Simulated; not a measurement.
# Li16Cl15, r2SCAN: a self-consistent calculation at fixed positions

Program: an electronic-structure code (development build), plane waves with its own PAW datasets. The cell is a crystal's, with a point defect. It was generated, and needn't be a real material.

## Input

Lengths are in Å, energies in eV and positions fractional. Keys for the starting density, mixing and convergence are left out.

```yaml
crystal:
  lattice:
    - [-5.18400099, 5.18400099, 5.18400099]
    - [5.18400099, -5.18400099, 5.18400099]
    - [5.18400099, 5.18400099, -5.18400099]
  atoms:
    - { symbol: Li, position: [0.0, 0.0, 0.0], spin: 0.1667 }
    - { symbol: Li, position: [0.0, 0.25, 0.75], spin: 0.1667 }
    - { symbol: Li, position: [0.0, 0.5, 0.5] }
    - { symbol: Li, position: [0.0, 0.75, 0.25] }
    - { symbol: Li, position: [0.25, 0.0, 0.75], spin: 0.1667 }
    - { symbol: Li, position: [0.25, 0.25, 0.5] }
    - { symbol: Li, position: [0.25, 0.5, 0.25], spin: 0.1667 }
    - { symbol: Li, position: [0.25, 0.75, 0.0] }
    - { symbol: Li, position: [0.5, 0.0, 0.5] }
    - { symbol: Li, position: [0.5, 0.25, 0.25], spin: 0.1667 }
    - { symbol: Li, position: [0.5, 0.5, 0.0], spin: 0.1667 }
    - { symbol: Li, position: [0.5, 0.75, 0.75] }
    - { symbol: Li, position: [0.75, 0.0, 0.25] }
    - { symbol: Li, position: [0.75, 0.25, 0.0] }
    - { symbol: Li, position: [0.75, 0.5, 0.75] }
    - { symbol: Li, position: [0.75, 0.75, 0.5] }
    - { symbol: Cl, position: [0.5, 0.5, 0.5] }
    - { symbol: Cl, position: [0.5, 0.75, 0.25] }
    - { symbol: Cl, position: [0.5, 0.0, 0.0] }
    - { symbol: Cl, position: [0.5, 0.25, 0.75] }
    - { symbol: Cl, position: [0.75, 0.5, 0.25] }
    - { symbol: Cl, position: [0.75, 0.75, 0.0] }
    - { symbol: Cl, position: [0.75, 0.0, 0.75] }
    - { symbol: Cl, position: [0.75, 0.25, 0.5] }
    - { symbol: Cl, position: [0.0, 0.5, 0.0] }
    - { symbol: Cl, position: [0.0, 0.75, 0.75] }
    - { symbol: Cl, position: [0.0, 0.0, 0.5] }
    - { symbol: Cl, position: [0.0, 0.25, 0.25] }
    - { symbol: Cl, position: [0.25, 0.5, 0.75] }
    - { symbol: Cl, position: [0.25, 0.75, 0.5] }
    - { symbol: Cl, position: [0.25, 0.0, 0.25] }
kpoints:
  mp_grid: { grid: [3, 3, 3], shift: [0.5, 0.5, 0.5] }
magnetization:
  spin_polarized: true
scf:
  occupations: { method: fermi_dirac }
hamiltonian:
  pseudopotentials: { kind: paw }
  xc: r2scan
basis:
  ecutwfc: 500
```

## Result

- Free energy: -19596.0141 eV per cell, -632.1295 eV per atom (its zero depends on the PAW datasets)
- Energy extrapolated to zero smearing: -19596.0132 eV per cell
- Valence electrons: 153
- k-points at the start of the run: 4
- Spin: collinear
- Total spin moment of the cell: about -1.0 μB

Electrons near each atom are the smooth valence density's integral over a sphere (radii in Å: Li 1.40, Cl 1.28). The spheres may overlap, only waves up to 11 Å⁻¹ are summed, and the values aren't ionic charges. The spin moments are the program's own, from other spheres that don't overlap.

| Atom | Electrons | Spin moment, μB |
|---|---|---|
| Li 1 | 2.52 | -0.02 |
| Li 2 | 2.52 | -0.02 |
| Li 3 | 2.58 | 0.00 |
| Li 4 | 2.58 | 0.00 |
| Li 5 | 2.52 | -0.02 |
| Li 6 | 2.58 | 0.00 |
| Li 7 | 2.52 | -0.02 |
| Li 8 | 2.58 | 0.00 |
| Li 9 | 2.58 | 0.00 |
| Li 10 | 2.52 | -0.02 |
| Li 11 | 2.52 | -0.02 |
| Li 12 | 2.58 | 0.00 |
| Li 13 | 2.58 | 0.00 |
| Li 14 | 2.58 | 0.00 |
| Li 15 | 2.58 | 0.00 |
| Li 16 | 2.58 | 0.00 |
| Cl 17 | 6.27 | -0.01 |
| Cl 18 | 6.27 | -0.01 |
| Cl 19 | 6.27 | -0.01 |
| Cl 20 | 6.27 | -0.01 |
| Cl 21 | 6.27 | -0.01 |
| Cl 22 | 6.28 | 0.00 |
| Cl 23 | 6.27 | -0.01 |
| Cl 24 | 6.28 | 0.00 |
| Cl 25 | 6.27 | -0.01 |
| Cl 26 | 6.27 | -0.01 |
| Cl 27 | 6.27 | -0.01 |
| Cl 28 | 6.27 | -0.01 |
| Cl 29 | 6.27 | -0.01 |
| Cl 30 | 6.28 | 0.00 |
| Cl 31 | 6.27 | -0.01 |

Long-wave Fourier components of the smooth valence density, as its integral over the cell times exp(-iG·r), in electrons:

| h k l | d, Å | Re | Im |
|---|---|---|---|
| 0 0 1 | 7.331 | -6.22 | 0.00 |
| 0 1 0 | 7.331 | 0.00 | 6.22 |
| 0 1 -1 | 7.331 | 0.00 | 6.22 |
| 1 0 0 | 7.331 | 0.00 | 6.22 |
| 1 0 -1 | 7.331 | 0.00 | 6.22 |
| 1 -1 0 | 7.331 | -6.22 | 0.00 |
| 1 1 -1 | 5.184 | 5.53 | 0.00 |
| 1 -1 1 | 5.184 | -5.53 | 0.00 |
| 1 -1 -1 | 5.184 | -5.53 | 0.00 |
| 0 1 -2 | 4.233 | 0.00 | 4.92 |
| 1 0 1 | 4.233 | 0.00 | 4.92 |
| 1 1 0 | 4.233 | 4.92 | 0.00 |
| 2 0 -1 | 4.233 | 4.92 | 0.00 |
| 0 1 1 | 4.233 | 0.00 | 4.92 |

This state isn't known to be the ground state.
